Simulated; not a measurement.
# SnMnPd2, r2SCAN: a self-consistent calculation at fixed positions

Program: an electronic-structure code (development build), plane waves with its own PAW datasets. The cell is a slab in vacuum. It was generated, and needn't be a real material.

## Input

Lengths are in Å, energies in eV and positions fractional. Keys for the starting density, mixing and convergence are left out.

```yaml
crystal:
  lattice:
    - [4.630129, 0.0, 0.0]
    - [2.424456, -3.853873, 0.0]
    - [0.0, 0.0, 19.82944595]
  atoms:
    - { symbol: Sn, position: [0.812472, 0.735955, 0.57134455] }
    - { symbol: Mn, position: [0.132115, 0.054315, 0.47419463] }
    - { symbol: Pd, position: [0.401566, 0.464494, 0.53306606] }
    - { symbol: Pd, position: [0.774584, 0.770694, 0.42865545] }
kpoints:
  mp_grid: { grid: [5, 5, 1], shift: [0.5, 0.5, 0.0] }
magnetization:
  spin_polarized: false
scf:
  occupations: { method: fermi_dirac }
  lower_state_search: "off"
hamiltonian:
  pseudopotentials: { kind: paw }
  xc: r2scan
efield:
  axis: 3
  dipole_correction: true
basis:
  ecutwfc: 500
```

## Result

- Free energy: -23908.8791 eV per cell, -5977.2198 eV per atom (its zero depends on the PAW datasets)
- Energy extrapolated to zero smearing: -23908.7725 eV per cell
- Valence electrons: 65
- k-points at the start of the run: 13
- Spin: not polarised

Electrons near each atom are the smooth valence density's integral over a sphere (radii in Å: Sn 1.40, Mn 1.40, Pd 1.40). The spheres may overlap, only waves up to 11 Å⁻¹ are summed, and the values aren't ionic charges.

| Atom | Electrons |
|---|---|
| Sn 1 | 12.20 |
| Mn 2 | 13.99 |
| Pd 3 | 17.31 |
| Pd 4 | 17.07 |

Long-wave Fourier components of the smooth valence density, as its integral over the cell times exp(-iG·r), in electrons:

| h k l | d, Å | Re | Im |
|---|---|---|---|
| 0 0 1 | 19.829 | -60.5 | -0.46 |
| 0 0 2 | 9.915 | 48.4 | 0.81 |
| 0 0 3 | 6.610 | -31.9 | -0.88 |
| 0 0 4 | 4.957 | 14.8 | 0.57 |
| 1 1 0 | 4.019 | -8.93 | 6.39 |
| 0 0 5 | 3.966 | -0.53 | 0.12 |
| 1 1 1 | 3.938 | 3.39 | -2.72 |
| 1 1 -1 | 3.938 | 10.3 | -8.38 |
| 1 0 0 | 3.919 | 2.53 | 5.90 |
| 0 1 0 | 3.854 | -1.44 | 16.3 |
| 1 0 1 | 3.845 | 0.11 | -6.77 |
| 1 0 -1 | 3.845 | -4.31 | -1.04 |
| 0 1 1 | 3.783 | 2.98 | -19.6 |
| 0 1 -1 | 3.783 | -0.28 | -8.41 |

This state isn't known to be the ground state.
